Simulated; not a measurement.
# Nb2S2C, PBE with spin-orbit coupling: a self-consistent calculation at fixed positions

Program: an electronic-structure code (development build), plane waves with its own PAW datasets. The cell is strained, with displaced atoms. It was generated, and needn't be a real material.

## Input

Lengths are in Å, energies in eV and positions fractional. Keys for the starting density, mixing and convergence are left out.

```yaml
crystal:
  lattice:
    - [1.622346, 2.810255, -0.000902]
    - [-1.622011, 2.810061, -0.00036]
    - [-0.001519, -1.875328, 8.416576]
  atoms:
    - { symbol: Nb, position: [0.36411, 0.377871, 0.12084], spin: 1, spin_axis: [-0.00018, -0.21748, 0.97606] }
    - { symbol: Nb, position: [0.62751, 0.628351, 0.880897], spin: 1, spin_axis: [-0.00018, -0.21748, 0.97606] }
    - { symbol: S, position: [0.217158, 0.223772, 0.698596] }
    - { symbol: S, position: [0.769018, 0.762748, 0.310827] }
    - { symbol: C, position: [0.978777, 0.007374, 0.994572] }
kpoints:
  mp_grid: { grid: [6, 6, 2], shift: [0.0, 0.0, 0.5] }
magnetization:
  noncollinear: true
  spin_orbit: true
scf:
  occupations: { method: fermi_dirac, width: 0.1339 }
hamiltonian:
  pseudopotentials: { kind: paw_fr }
  xc: pbe
basis:
  ecutwfc: 420
```

## Result

- Free energy: -11164.9177 eV per cell, -2232.9835 eV per atom (its zero depends on the PAW datasets)
- Energy extrapolated to zero smearing: -11164.8813 eV per cell
- Valence electrons: 42
- k-points at the start of the run: 72
- Spin: spinor wavefunctions, with every site's spin moment under 0.01 μB

Electrons near each atom are the smooth valence density's integral over a sphere (radii in Å: Nb 1.40, S 1.32, C 1.06). The spheres may overlap, only waves up to 11 Å⁻¹ are summed, and the values aren't ionic charges.

| Atom | Electrons |
|---|---|
| Nb 1 | 11.96 |
| Nb 2 | 12.13 |
| S 3 | 5.51 |
| S 4 | 5.44 |
| C 5 | 4.30 |

Long-wave Fourier components of the smooth valence density, as its integral over the cell times exp(-iG·r), in electrons:

| h k l | d, Å | Re | Im |
|---|---|---|---|
| 0 0 1 | 8.416 | 17.2 | 0.14 |
| 0 0 2 | 4.208 | -1.69 | 0.56 |
| 0 0 3 | 2.805 | -1.78 | 0.02 |
| 1 1 -1 | 2.793 | -6.43 | 0.05 |
| 1 0 0 | 2.793 | -5.50 | 0.12 |
| 0 1 0 | 2.792 | -6.04 | 0.09 |
| 1 0 -1 | 2.743 | -2.06 | -0.08 |
| 1 1 0 | 2.743 | -2.63 | -0.20 |
| 0 1 -1 | 2.743 | -2.53 | -0.47 |
| 1 1 -2 | 2.568 | -5.69 | 0.36 |
| 0 1 1 | 2.567 | -5.73 | 0.31 |
| 1 0 1 | 2.567 | -5.81 | 0.17 |
| 1 0 -2 | 2.456 | 10.8 | 0.58 |
| 0 1 -2 | 2.455 | 10.6 | -0.09 |

This state isn't known to be the ground state.
